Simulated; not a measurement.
# TlCs2F6Bi, PBE: a self-consistent calculation at fixed positions

Program: an electronic-structure code (development build), plane waves with its own PAW datasets. The cell is strained, with displaced atoms. It was generated, and needn't be a real material.

## Input

Lengths are in Å, energies in eV and positions fractional. Keys for the starting density, mixing and convergence are left out.

```yaml
crystal:
  lattice:
    - [-0.013732, 5.004286, 4.909114]
    - [4.903312, 0.013723, 4.881659]
    - [4.965431, 5.038951, -0.048397]
  atoms:
    - { symbol: Tl, position: [0.503551, 0.490376, 0.504946], spin: 0.1 }
    - { symbol: Cs, position: [0.270101, 0.258035, 0.199416], spin: 0.1 }
    - { symbol: Cs, position: [0.768285, 0.735723, 0.763985], spin: 0.1 }
    - { symbol: F, position: [0.771081, 0.183851, 0.245227], spin: 0.1 }
    - { symbol: F, position: [0.229513, 0.776234, 0.242223], spin: 0.1 }
    - { symbol: F, position: [0.254765, 0.731806, 0.798509], spin: 0.1 }
    - { symbol: F, position: [0.750359, 0.258459, 0.78481], spin: 0.1 }
    - { symbol: F, position: [0.220995, 0.236702, 0.781589], spin: 0.1 }
    - { symbol: F, position: [0.748872, 0.746956, 0.256738], spin: 0.1 }
    - { symbol: Bi, position: [0.985899, 0.016662, 0.982205], spin: 0.1 }
kpoints:
  mp_grid: { grid: [3, 3, 3], shift: [0.0, 0.5, 0.5] }
magnetization:
  spin_polarized: true
scf:
  occupations: { method: fermi_dirac, width: 0.084 }
hamiltonian:
  pseudopotentials: { kind: paw }
  xc: pbe
basis:
  ecutwfc: 420
total_charge: 1.0
```

## Result

- Free energy: -40043.1668 eV per cell, -4004.3167 eV per atom (its zero depends on the PAW datasets)
- Energy extrapolated to zero smearing: -40043.1365 eV per cell
- Valence electrons: 87
- k-points at the start of the run: 14
- Spin: collinear, with every site's spin moment under 0.01 μB

Electrons near each atom are the smooth valence density's integral over a sphere (radii in Å: Tl 1.40, Cs 1.40, F 0.96, Bi 1.40). The spheres may overlap, only waves up to 11 Å⁻¹ are summed, and the values aren't ionic charges.

| Atom | Electrons |
|---|---|
| Tl 1 | 10.96 |
| Cs 2 | 6.66 |
| Cs 3 | 6.65 |
| F 4 | 6.65 |
| F 5 | 6.59 |
| F 6 | 6.61 |
| F 7 | 6.65 |
| F 8 | 6.63 |
| F 9 | 6.60 |
| Bi 10 | 12.50 |

Long-wave Fourier components of the smooth valence density, as its integral over the cell times exp(-iG·r), in electrons:

| h k l | d, Å | Re | Im |
|---|---|---|---|
| 0 0 1 | 5.781 | 8.90 | 1.26 |
| 1 0 0 | 5.728 | 3.97 | 1.31 |
| 1 1 1 | 5.705 | 5.70 | 0.94 |
| 0 1 0 | 5.685 | 3.54 | -1.29 |
| 1 0 1 | 5.014 | 22.3 | -1.16 |
| 0 1 1 | 4.941 | 23.1 | -6.14 |
| 1 1 0 | 4.919 | 22.5 | 1.26 |
| 1 1 2 | 3.537 | 14.2 | 4.97 |
| 0 1 -1 | 3.519 | 11.9 | 1.03 |
| 1 0 -1 | 3.513 | 13.1 | -3.36 |
| 2 1 1 | 3.504 | 12.8 | -0.34 |
| 1 -1 0 | 3.502 | 13.7 | 2.36 |
| 1 2 1 | 3.459 | 13.8 | -6.25 |
| 1 0 2 | 3.030 | -1.78 | 2.01 |

This state isn't known to be the ground state.
